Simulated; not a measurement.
# Cd6P4, r2SCANh: a self-consistent calculation at fixed positions

Program: an electronic-structure code (development build), plane waves with its own PAW datasets. The cell is a crystal's, with a point defect. It was generated, and needn't be a real material.

## Input

Lengths are in Å, energies in eV and positions fractional. Keys for the starting density, mixing and convergence are left out.

```yaml
crystal:
  lattice:
    - [5.987169, -0.002949, 0.017469]
    - [-0.002949, 5.989772, -0.006332]
    - [0.017469, -0.006332, 6.006279]
  atoms:
    - { symbol: Cd, position: [0.031287, 0.498701, 0.500009] }
    - { symbol: Cd, position: [0.023604, 0.508984, 0.978866] }
    - { symbol: Cd, position: [0.512938, 0.015285, 0.520154] }
    - { symbol: Cd, position: [0.012832, 0.980414, 0.554992] }
    - { symbol: Cd, position: [0.526824, 0.969479, 0.032339] }
    - { symbol: P, position: [0.505688, 0.464307, 0.965498] }
    - { symbol: P, position: [0.241713, 0.270972, 0.314211] }
    - { symbol: Cd, position: [0.250994, 0.768885, 0.749924] }
    - { symbol: P, position: [0.733212, 0.7541, 0.296081] }
    - { symbol: P, position: [0.794378, 0.212418, 0.778914] }
kpoints:
  mp_grid: { grid: [2, 2, 2], shift: [0, 0, 0] }
magnetization:
  spin_polarized: false
scf:
  occupations: { method: gaussian, width: 0.0987 }
hamiltonian:
  pseudopotentials: { kind: paw }
  xc: r2scanh
total_charge: -1
basis:
  ecutwfc: 500
```

## Result

The hybrid ran on the mesh above. Its free energy and density were then corrected to a 3×3×3 mesh, by adding the change that an r2SCAN run showed between the two meshes.

- Free energy: -52626.6879 eV per cell, -5262.6688 eV per atom (its zero depends on the PAW datasets)
- Valence electrons: 141
- k-points at the start of the run: 8
- Spin: not polarised

Electrons near each atom are the smooth valence density's integral over a sphere (radii in Å: Cd 1.40, P 1.39). The spheres may overlap, only waves up to 11 Å⁻¹ are summed, and the values aren't ionic charges.

| Atom | Electrons |
|---|---|
| Cd 1 | 19.17 |
| Cd 2 | 18.89 |
| Cd 3 | 19.05 |
| Cd 4 | 19.30 |
| Cd 5 | 18.91 |
| P 6 | 4.23 |
| P 7 | 4.80 |
| Cd 8 | 19.40 |
| P 9 | 4.63 |
| P 10 | 4.76 |

Long-wave Fourier components of the smooth valence density, as its integral over the cell times exp(-iG·r), in electrons:

| h k l | d, Å | Re | Im |
|---|---|---|---|
| 0 0 1 | 6.006 | -15.4 | 22.2 |
| 0 1 0 | 5.990 | 16.2 | 17.8 |
| 1 0 0 | 5.987 | 14.4 | -17.1 |
| 1 0 1 | 4.253 | -2.90 | 13.3 |
| 0 1 -1 | 4.246 | -4.97 | -1.56 |
| 0 1 1 | 4.237 | -30.5 | 7.21 |
| 1 -1 0 | 4.237 | -56.6 | 6.78 |
| 1 1 0 | 4.232 | -31.4 | 7.83 |
| 1 0 -1 | 4.228 | -31.8 | -4.62 |
| 1 -1 1 | 3.471 | -9.04 | -11.0 |
| 1 1 1 | 3.464 | -8.66 | 23.0 |
| 1 1 -1 | 3.455 | -10.2 | -28.7 |
| 1 -1 -1 | 3.453 | -15.5 | 22.6 |
| 0 0 2 | 3.003 | 45.9 | -10.1 |

This state isn't known to be the ground state.
